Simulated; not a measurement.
# Pd2FIn3, a composed functional: a self-consistent calculation at fixed positions

Program: an electronic-structure code (development build), plane waves with its own PAW datasets. The cell is a known structure type with other elements put in, at an estimated volume. It was generated, and needn't be a real material.

## Input

Lengths are in Å, energies in eV and positions fractional. Keys for the starting density, mixing and convergence are left out.

```yaml
crystal:
  lattice:
    - [5.712412, 0.0, 0.0]
    - [-2.856206, 4.947098, 0.0]
    - [0.0, 0.0, 4.383413]
  atoms:
    - { symbol: Pd, position: [0.3333, 0.6667, 0.0] }
    - { symbol: Pd, position: [0.6666, 0.3333, 0.0] }
    - { symbol: F, position: [0.0, 0.0, 0.0] }
    - { symbol: In, position: [0.5, 0.0, 0.5] }
    - { symbol: In, position: [0.5, 0.5, 0.5] }
    - { symbol: In, position: [0.0, 0.5, 0.5] }
kpoints:
  mp_grid: { grid: [4, 4, 4], shift: [0.0, 0.0, 0.0] }
magnetization:
  spin_polarized: false
scf:
  occupations: { method: fermi_dirac }
  lower_state_search: "off"
hamiltonian:
  pseudopotentials: { kind: paw }
  xc: { exchange: r2scan, correlation: pbesol }
basis:
  ecutwfc: 500
```

## Result

- Free energy: -31660.7316 eV per cell, -5276.7886 eV per atom (its zero depends on the PAW datasets)
- Energy extrapolated to zero smearing: -31660.6981 eV per cell
- Valence electrons: 82
- k-points at the start of the run: 21
- Spin: not polarised

Electrons near each atom are the smooth valence density's integral over a sphere (radii in Å: Pd 1.40, F 0.96, In 1.40). The spheres may overlap, only waves up to 11 Å⁻¹ are summed, and the values aren't ionic charges.

| Atom | Electrons |
|---|---|
| Pd 1 | 17.30 |
| Pd 2 | 17.30 |
| F 3 | 6.61 |
| In 4 | 11.58 |
| In 5 | 11.58 |
| In 6 | 11.58 |

Long-wave Fourier components of the smooth valence density, as its integral over the cell times exp(-iG·r), in electrons:

| h k l | d, Å | Re | Im |
|---|---|---|---|
| 0 1 0 | 4.947 | -18.8 | 0.00 |
| 1 0 0 | 4.947 | -18.9 | 0.00 |
| 1 -1 0 | 4.947 | -18.9 | 0.00 |
| 0 0 1 | 4.383 | 6.61 | 0.00 |
| 0 1 1 | 3.281 | 1.57 | 0.00 |
| 0 1 -1 | 3.281 | 1.57 | 0.00 |
| 1 0 1 | 3.281 | 1.56 | 0.00 |
| 1 0 -1 | 3.281 | 1.56 | 0.00 |
| 1 -1 1 | 3.281 | 1.56 | 0.00 |
| 1 -1 -1 | 3.281 | 1.56 | 0.00 |
| 1 1 0 | 2.856 | 20.8 | 0.01 |
| 1 -2 0 | 2.856 | 20.8 | 0.01 |
| 2 -1 0 | 2.856 | 20.8 | 0.01 |
| 0 2 0 | 2.474 | 13.9 | 0.00 |

This state isn't known to be the ground state.
